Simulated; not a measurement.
# Ti4Bi2H2O12, PBE +U: a self-consistent calculation at fixed positions

Program: an electronic-structure code (development build), plane waves with its own PAW datasets. The cell is a known structure type with other elements put in, at an estimated volume. It was generated, and needn't be a real material.

## Input

Lengths are in Å, energies in eV and positions fractional. Keys for the starting density, mixing and convergence are left out.

```yaml
crystal:
  lattice:
    - [-3.65770144, 3.65771836, 0.0]
    - [3.65770144, 0.0, 3.65771836]
    - [7.31540288, 7.31543671, 0.0]
  atoms:
    - { symbol: Ti, position: [0.25, 0.5, 0.125], spin: 1.0 }
    - { symbol: Ti, position: [0.25, 0.5, 0.625], spin: 1.0 }
    - { symbol: Ti, position: [0.75, 0.5, 0.375], spin: 1.0 }
    - { symbol: Ti, position: [0.75, 0.5, 0.875], spin: 1.0 }
    - { symbol: Bi, position: [0.0, 0.0, 0.0] }
    - { symbol: Bi, position: [0.0, 0.0, 0.5] }
    - { symbol: H, position: [0.5, 0.0, 0.25] }
    - { symbol: H, position: [0.5, 0.0, 0.75] }
    - { symbol: O, position: [0.73129, 0.0, 0.134355] }
    - { symbol: O, position: [0.73129, 0.0, 0.634355] }
    - { symbol: O, position: [0.26871, 0.0, 0.134355] }
    - { symbol: O, position: [0.26871, 0.0, 0.634355] }
    - { symbol: O, position: [0.26871, 0.0, 0.365645] }
    - { symbol: O, position: [0.26871, 0.0, 0.865645] }
    - { symbol: O, position: [0.73129, 0.0, 0.365645] }
    - { symbol: O, position: [0.73129, 0.0, 0.865645] }
    - { symbol: O, position: [0.26871, 0.53742, 0.365645] }
    - { symbol: O, position: [0.26871, 0.53742, 0.865645] }
    - { symbol: O, position: [0.73129, 0.46258, 0.134355] }
    - { symbol: O, position: [0.73129, 0.46258, 0.634355] }
kpoints:
  mp_grid: { grid: [4, 5, 2], shift: [0.0, 0.5, 0.0] }
magnetization:
  spin_polarized: true
scf:
  occupations: { method: fermi_dirac }
hamiltonian:
  pseudopotentials: { kind: paw }
  xc: pbe
  hubbard:
    projectors: atomic
    sites: [{ species: Ti, l: d, u: 4.75, j: 0.86 }]
basis:
  ecutwfc: 420
```

## Result

- Free energy: -41598.4206 eV per cell, -2079.9210 eV per atom (its zero depends on the PAW datasets)
- Energy extrapolated to zero smearing: -41598.2771 eV per cell
- Valence electrons: 152
- k-points at the start of the run: 22
- Spin: collinear
- Total spin moment of the cell: about 4.2 μB

Electrons near each atom are the smooth valence density's integral over a sphere (radii in Å: Ti 1.40, Bi 1.40, H 0.66, O 0.95). The spheres may overlap, only waves up to 11 Å⁻¹ are summed, and the values aren't ionic charges. The spin moments are the program's own, from other spheres that don't overlap.

| Atom | Electrons | Spin moment, μB |
|---|---|---|
| Ti 1 | 10.31 | 1.34 |
| Ti 2 | 10.31 | 1.34 |
| Ti 3 | 10.31 | 1.34 |
| Ti 4 | 10.31 | 1.34 |
| Bi 5 | 14.17 | 0.00 |
| Bi 6 | 14.17 | 0.00 |
| H 7 | 0.38 | 0.01 |
| H 8 | 0.38 | 0.01 |
| O 9 | 5.69 | -0.16 |
| O 10 | 5.69 | -0.16 |
| O 11 | 5.69 | -0.16 |
| O 12 | 5.69 | -0.16 |
| O 13 | 5.69 | -0.16 |
| O 14 | 5.69 | -0.16 |
| O 15 | 5.69 | -0.16 |
| O 16 | 5.69 | -0.16 |
| O 17 | 5.69 | -0.15 |
| O 18 | 5.69 | -0.15 |
| O 19 | 5.69 | -0.15 |
| O 20 | 5.69 | -0.15 |

Long-wave Fourier components of the smooth valence density, as its integral over the cell times exp(-iG·r), in electrons:

| h k l | d, Å | Re | Im |
|---|---|---|---|
| 0 1 2 | 4.224 | 12.1 | 0.00 |
| 1 0 0 | 4.224 | 12.1 | 0.00 |
| 1 -1 0 | 4.224 | 12.1 | 0.00 |
| 0 0 2 | 4.224 | 12.1 | 0.00 |
| 1 0 2 | 3.658 | 7.47 | 0.00 |
| 1 -1 -2 | 3.658 | 7.47 | 0.00 |
| 0 1 0 | 3.658 | 7.47 | 0.00 |
| 2 -1 0 | 2.586 | 24.1 | 0.00 |
| 1 1 2 | 2.586 | 24.1 | 0.00 |
| 1 -2 -2 | 2.586 | 24.1 | 0.00 |
| 0 1 4 | 2.586 | 24.1 | 0.00 |
| 1 0 -2 | 2.586 | 24.1 | 0.00 |
| 1 -1 2 | 2.586 | 24.1 | 0.00 |
| 2 0 2 | 2.206 | 11.6 | 0.00 |

This state isn't known to be the ground state.
